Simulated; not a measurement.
# InGa4O8, RPBE: a self-consistent calculation at fixed positions

Program: an electronic-structure code (development build), plane waves with its own PAW datasets. The cell is a crystal's, with a point defect. It was generated, and needn't be a real material.

## Input

Lengths are in Å, energies in eV and positions fractional. Keys for the starting density, mixing and convergence are left out.

```yaml
crystal:
  lattice:
    - [-8.463125, 0.035536, 0.010505]
    - [-0.006395, -0.029263, 5.171297]
    - [-0.022724, 4.592404, 2.559233]
  atoms:
    - { symbol: In, position: [0.267075, 0.068493, 0.856573] }
    - { symbol: Ga, position: [0.928438, 0.313108, 0.326961] }
    - { symbol: Ga, position: [0.045832, 0.63942, 0.629444] }
    - { symbol: Ga, position: [0.56616, 0.258752, 0.309332] }
    - { symbol: Ga, position: [0.469122, 0.639165, 0.668017] }
    - { symbol: O, position: [0.929636, 0.661425, 0.363613] }
    - { symbol: O, position: [0.091348, 0.018414, 0.599499] }
    - { symbol: O, position: [0.531287, 0.631435, 0.372254] }
    - { symbol: O, position: [0.4146, 0.981313, 0.654511] }
    - { symbol: O, position: [0.999493, 0.32745, 0.025095] }
    - { symbol: O, position: [0.511136, 0.301955, 0.029735] }
    - { symbol: O, position: [0.760245, 0.16002, 0.370015] }
    - { symbol: O, position: [0.252314, 0.567275, 0.644834] }
kpoints:
  mp_grid: { grid: [2, 4, 4], shift: [0.5, 0.5, 0.5] }
magnetization:
  spin_polarized: false
scf:
  occupations: { method: fermi_dirac, width: 0.0403 }
  lower_state_search: "off"
hamiltonian:
  pseudopotentials: { kind: paw }
  xc: rpbe
total_charge: 1
basis:
  ecutwfc: 420
```

## Result

- Free energy: -25309.1443 eV per cell, -1946.8573 eV per atom (its zero depends on the PAW datasets)
- Energy extrapolated to zero smearing: -25309.0938 eV per cell
- Valence electrons: 112
- k-points at the start of the run: 16
- Spin: not polarised

Electrons near each atom are the smooth valence density's integral over a sphere (radii in Å: In 1.40, Ga 1.40, O 0.95). The spheres may overlap, only waves up to 11 Å⁻¹ are summed, and the values aren't ionic charges.

| Atom | Electrons |
|---|---|
| In 1 | 11.62 |
| Ga 2 | 14.28 |
| Ga 3 | 13.58 |
| Ga 4 | 14.49 |
| Ga 5 | 13.79 |
| O 6 | 5.69 |
| O 7 | 5.63 |
| O 8 | 5.65 |
| O 9 | 5.83 |
| O 10 | 5.69 |
| O 11 | 6.02 |
| O 12 | 5.89 |
| O 13 | 5.70 |

Long-wave Fourier components of the smooth valence density, as its integral over the cell times exp(-iG·r), in electrons:

| h k l | d, Å | Re | Im |
|---|---|---|---|
| 1 0 0 | 8.463 | -1.96 | -9.29 |
| 0 0 1 | 4.607 | -26.3 | 3.48 |
| 0 1 0 | 4.532 | -11.4 | -11.9 |
| 0 1 1 | 4.487 | -19.3 | -9.99 |
| 2 0 0 | 4.231 | 35.4 | 2.79 |
| 1 0 1 | 4.061 | 29.0 | -7.47 |
| 1 0 -1 | 4.032 | -37.0 | -1.46 |
| 1 -1 0 | 3.998 | -15.6 | -7.17 |
| 1 1 0 | 3.992 | 8.87 | -6.44 |
| 1 1 1 | 3.975 | -4.60 | -10.8 |
| 1 -1 -1 | 3.954 | 9.51 | -14.6 |
| 2 0 1 | 3.130 | -11.3 | -7.27 |
| 2 0 -1 | 3.103 | -11.5 | 8.69 |
| 2 -1 0 | 3.096 | -20.7 | -3.73 |

This state isn't known to be the ground state.
